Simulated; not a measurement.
# Pd8S8, a composed functional: a self-consistent calculation at fixed positions

Program: an electronic-structure code (development build), plane waves with its own PAW datasets. The cell matches entry 9008964 of the Crystallography Open Database, at 1.031 times its volume per atom.

## Input

Lengths are in Å, energies in eV and positions fractional. Keys for the starting density, mixing and convergence are left out.

```yaml
crystal:
  lattice:
    - [6.78889512, 0.0, 0.0]
    - [0.0, 6.78889512, 0.0]
    - [0.0, 0.0, 6.97074052]
  atoms:
    - { symbol: Pd, position: [0.0, 0.0, 0.25] }
    - { symbol: Pd, position: [0.0, 0.0, 0.75] }
    - { symbol: Pd, position: [0.0, 0.5, 0.0] }
    - { symbol: Pd, position: [0.5, 0.0, 0.5] }
    - { symbol: Pd, position: [0.455, 0.235, 0.5] }
    - { symbol: Pd, position: [0.765, 0.455, 0.0] }
    - { symbol: Pd, position: [0.545, 0.765, 0.5] }
    - { symbol: Pd, position: [0.235, 0.545, 0.0] }
    - { symbol: S, position: [0.2, 0.325, 0.23] }
    - { symbol: S, position: [0.675, 0.2, 0.73] }
    - { symbol: S, position: [0.8, 0.675, 0.23] }
    - { symbol: S, position: [0.325, 0.8, 0.73] }
    - { symbol: S, position: [0.8, 0.675, 0.77] }
    - { symbol: S, position: [0.325, 0.8, 0.27] }
    - { symbol: S, position: [0.2, 0.325, 0.77] }
    - { symbol: S, position: [0.675, 0.2, 0.27] }
kpoints:
  mp_grid: { grid: [3, 3, 3], shift: [0.5, 0.5, 0.5] }
magnetization:
  spin_polarized: false
scf:
  occupations: { method: fermi_dirac }
  lower_state_search: "off"
hamiltonian:
  pseudopotentials: { kind: paw }
  xc: { exchange: pbe, correlation: pbe }
basis:
  ecutwfc: 420
```

## Result

- Free energy: -62931.0718 eV per cell, -3933.1920 eV per atom (its zero depends on the PAW datasets)
- Energy extrapolated to zero smearing: -62930.8263 eV per cell
- Valence electrons: 192
- k-points at the start of the run: 6
- Spin: not polarised

Electrons near each atom are the smooth valence density's integral over a sphere (radii in Å: Pd 1.40, S 1.32). The spheres may overlap, only waves up to 11 Å⁻¹ are summed, and the values aren't ionic charges.

| Atom | Electrons |
|---|---|
| Pd 1 | 17.01 |
| Pd 2 | 17.01 |
| Pd 3 | 24.14 |
| Pd 4 | 24.14 |
| Pd 5 | 20.73 |
| Pd 6 | 20.73 |
| Pd 7 | 20.73 |
| Pd 8 | 20.73 |
| S 9 | 5.44 |
| S 10 | 5.44 |
| S 11 | 5.44 |
| S 12 | 5.44 |
| S 13 | 5.44 |
| S 14 | 5.44 |
| S 15 | 5.44 |
| S 16 | 5.44 |

Long-wave Fourier components of the smooth valence density, as its integral over the cell times exp(-iG·r), in electrons:

| h k l | d, Å | Re | Im |
|---|---|---|---|
| 0 1 0 | 6.789 | 1.68 | 0.00 |
| 1 0 0 | 6.789 | 1.68 | 0.00 |
| 0 1 1 | 4.864 | -62.6 | 0.00 |
| 0 1 -1 | 4.864 | -62.6 | 0.00 |
| 1 0 1 | 4.864 | 62.6 | 0.00 |
| 1 0 -1 | 4.864 | 62.6 | 0.00 |
| 1 1 0 | 4.801 | -10.2 | 0.00 |
| 1 -1 0 | 4.801 | -10.2 | 0.00 |
| 1 1 1 | 3.954 | 11.8 | 0.00 |
| 1 1 -1 | 3.954 | 11.8 | 0.00 |
| 1 -1 1 | 3.954 | -11.8 | 0.00 |
| 1 -1 -1 | 3.954 | -11.8 | 0.00 |
| 0 0 2 | 3.485 | 25.8 | 0.00 |
| 0 2 0 | 3.394 | 29.6 | 0.00 |

This state isn't known to be the ground state.
